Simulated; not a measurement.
# F12Rb4K2Cr2, r2SCAN: a self-consistent calculation at fixed positions

Program: an electronic-structure code (development build), plane waves with its own PAW datasets. The cell is a slab in vacuum. It was generated, and needn't be a real material.

## Input

Lengths are in Å, energies in eV and positions fractional. Keys for the starting density, mixing and convergence are left out.

```yaml
crystal:
  lattice:
    - [6.327329, 0.0, 0.0]
    - [-3.180441, -10.392509, 0.0]
    - [0.0, 0.0, 21.85949703]
  atoms:
    - { symbol: F, position: [0.435304, 0.913709, 0.444955] }
    - { symbol: F, position: [0.675418, 0.490233, 0.57558881] }
    - { symbol: F, position: [0.322101, 0.691638, 0.40177183] }
    - { symbol: F, position: [0.525241, 0.227565, 0.527793] }
    - { symbol: F, position: [0.82823, 0.68969, 0.4053268] }
    - { symbol: F, position: [0.072363, 0.230564, 0.52906829] }
    - { symbol: F, position: [0.937089, 0.925876, 0.45059487] }
    - { symbol: F, position: [0.19692, 0.470385, 0.58488105] }
    - { symbol: F, position: [0.84239, 0.196546, 0.38884701] }
    - { symbol: F, position: [0.056818, 0.727218, 0.52718123] }
    - { symbol: F, position: [0.411382, 0.429681, 0.47657995] }
    - { symbol: F, position: [0.695438, 0.98686, 0.59111747] }
    - { symbol: Rb, position: [0.291456, 0.181392, 0.40123006] }
    - { symbol: Rb, position: [0.584357, 0.714113, 0.5312209] }
    - { symbol: Rb, position: [0.919776, 0.439875, 0.47102378] }
    - { symbol: Rb, position: [0.157864, 0.993935, 0.58968696] }
    - { symbol: K, position: [0.697072, 0.078088, 0.48626557] }
    - { symbol: K, position: [0.039325, 0.630594, 0.61115299] }
    - { symbol: Cr, position: [0.101477, 0.802265, 0.42257815] }
    - { symbol: Cr, position: [0.352576, 0.350436, 0.55778352] }
kpoints:
  mp_grid: { grid: [3, 2, 1], shift: [0.5, 0.0, 0.0] }
magnetization:
  spin_polarized: false
scf:
  occupations: { method: fermi_dirac }
  lower_state_search: "off"
hamiltonian:
  pseudopotentials: { kind: paw }
  xc: r2scan
efield:
  axis: 3
  dipole_correction: true
  amplitude: -0.001
basis:
  ecutwfc: 500
```

## Result

- Free energy: -32690.8556 eV per cell, -1634.5428 eV per atom (its zero depends on the PAW datasets)
- Energy extrapolated to zero smearing: -32690.5375 eV per cell
- Valence electrons: 166
- k-points at the start of the run: 4
- Spin: not polarised

Electrons near each atom are the smooth valence density's integral over a sphere (radii in Å: F 0.96, Rb 1.40, K 1.40, Cr 1.40). The spheres may overlap, only waves up to 11 Å⁻¹ are summed, and the values aren't ionic charges.

| Atom | Electrons |
|---|---|
| F 1 | 6.68 |
| F 2 | 6.69 |
| F 3 | 6.62 |
| F 4 | 6.69 |
| F 5 | 6.68 |
| F 6 | 6.69 |
| F 7 | 6.67 |
| F 8 | 6.73 |
| F 9 | 6.67 |
| F 10 | 6.72 |
| F 11 | 6.68 |
| F 12 | 6.68 |
| Rb 13 | 7.43 |
| Rb 14 | 7.44 |
| Rb 15 | 7.44 |
| Rb 16 | 7.43 |
| K 17 | 7.98 |
| K 18 | 8.03 |
| Cr 19 | 13.09 |
| Cr 20 | 13.31 |

Long-wave Fourier components of the smooth valence density, as its integral over the cell times exp(-iG·r), in electrons:

| h k l | d, Å | Re | Im |
|---|---|---|---|
| 0 0 1 | 21.860 | -149 | -0.93 |
| 0 0 2 | 10.930 | 103 | 0.65 |
| 0 1 0 | 10.393 | -2.50 | 3.73 |
| 0 1 1 | 9.386 | 8.13 | -11.8 |
| 0 1 -1 | 9.386 | -3.06 | 7.80 |
| 0 1 2 | 7.531 | -14.5 | 14.4 |
| 0 1 -2 | 7.531 | 9.27 | -19.6 |
| 0 0 3 | 7.287 | -45.3 | 1.38 |
| 1 -1 0 | 6.056 | 3.93 | -9.50 |
| 1 0 0 | 6.050 | 10.0 | -12.9 |
| 0 1 3 | 5.966 | 20.7 | -11.5 |
| 0 1 -3 | 5.966 | -15.6 | 28.7 |
| 1 -1 1 | 5.836 | -6.75 | 13.4 |
| 1 -1 -1 | 5.836 | -2.82 | 3.09 |

This state isn't known to be the ground state.
